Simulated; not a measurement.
# F2Ba2O2Pd, PBE with spin-orbit coupling: a self-consistent calculation at fixed positions

Program: an electronic-structure code (development build), plane waves with its own PAW datasets. The cell is strained, with displaced atoms. It was generated, and needn't be a real material. It carries a charge of -1 e.

## Input

Lengths are in Å, energies in eV and positions fractional. Keys for the starting density, mixing and convergence are left out.

```yaml
crystal:
  lattice:
    - [-0.066724, 4.253733, 0.024344]
    - [4.109432, -0.066724, -0.027659]
    - [2.068275, 2.052205, -6.963155]
  atoms:
    - { symbol: F, position: [0.749419, 0.273324, 0.507399] }
    - { symbol: F, position: [0.279, 0.784215, 0.494371] }
    - { symbol: Ba, position: [0.380537, 0.331182, 0.273003] }
    - { symbol: Ba, position: [0.64369, 0.631214, 0.724865] }
    - { symbol: O, position: [0.507619, 0.987023, 0.006022] }
    - { symbol: O, position: [0.991555, 0.519956, 0.992413] }
    - { symbol: Pd, position: [0.015583, 0.995286, 0.99711], spin: 1, spin_axis: [0.27401, 0.27188, -0.9225] }
kpoints:
  mp_grid: { grid: [5, 5, 3], shift: [0.0, 0.5, 0.0] }
magnetization:
  noncollinear: true
  spin_orbit: true
scf:
  occupations: { method: fermi_dirac }
hamiltonian:
  pseudopotentials: { kind: paw_fr }
  xc: pbe
total_charge: -1
basis:
  ecutwfc: 420
```

## Result

- Free energy: -21631.5479 eV per cell, -3090.2211 eV per atom (its zero depends on the PAW datasets)
- Energy extrapolated to zero smearing: -21631.5298 eV per cell
- Valence electrons: 65
- k-points at the start of the run: 75
- Spin: spinor wavefunctions, with every site's spin moment under 0.01 μB

Electrons near each atom are the smooth valence density's integral over a sphere (radii in Å: F 0.96, Ba 1.40, O 0.95, Pd 1.40). The spheres may overlap, only waves up to 11 Å⁻¹ are summed, and the values aren't ionic charges.

| Atom | Electrons |
|---|---|
| F 1 | 6.74 |
| F 2 | 6.75 |
| Ba 3 | 7.50 |
| Ba 4 | 7.49 |
| O 5 | 5.63 |
| O 6 | 5.67 |
| Pd 7 | 17.60 |

Long-wave Fourier components of the smooth valence density, as the integral over the cell of the density times exp(-iG·r), in electrons:

| h k l | d, Å | Re | Im |
|---|---|---|---|
| 0 0 1 | 6.961 | 12.3 | 0.42 |
| 1 0 0 | 4.079 | 5.55 | -0.19 |
| 1 0 1 | 4.054 | 7.93 | 0.27 |
| 0 1 1 | 3.954 | 6.61 | 0.34 |
| 0 1 0 | 3.926 | 8.22 | 0.67 |
| 0 0 2 | 3.480 | 26.0 | 0.31 |
| 1 0 -1 | 3.153 | 19.8 | -1.98 |
| 1 0 2 | 3.117 | 18.2 | 0.14 |
| 0 1 2 | 3.096 | 17.2 | 1.78 |
| 0 1 -1 | 3.056 | 17.3 | 2.30 |
| 1 -1 0 | 3.002 | -1.60 | -4.04 |
| 1 1 1 | 2.908 | -1.40 | 2.79 |
| 1 -1 -1 | 2.775 | 12.6 | -0.67 |
| 1 -1 1 | 2.739 | 11.4 | -0.23 |

This state isn't known to be the ground state.
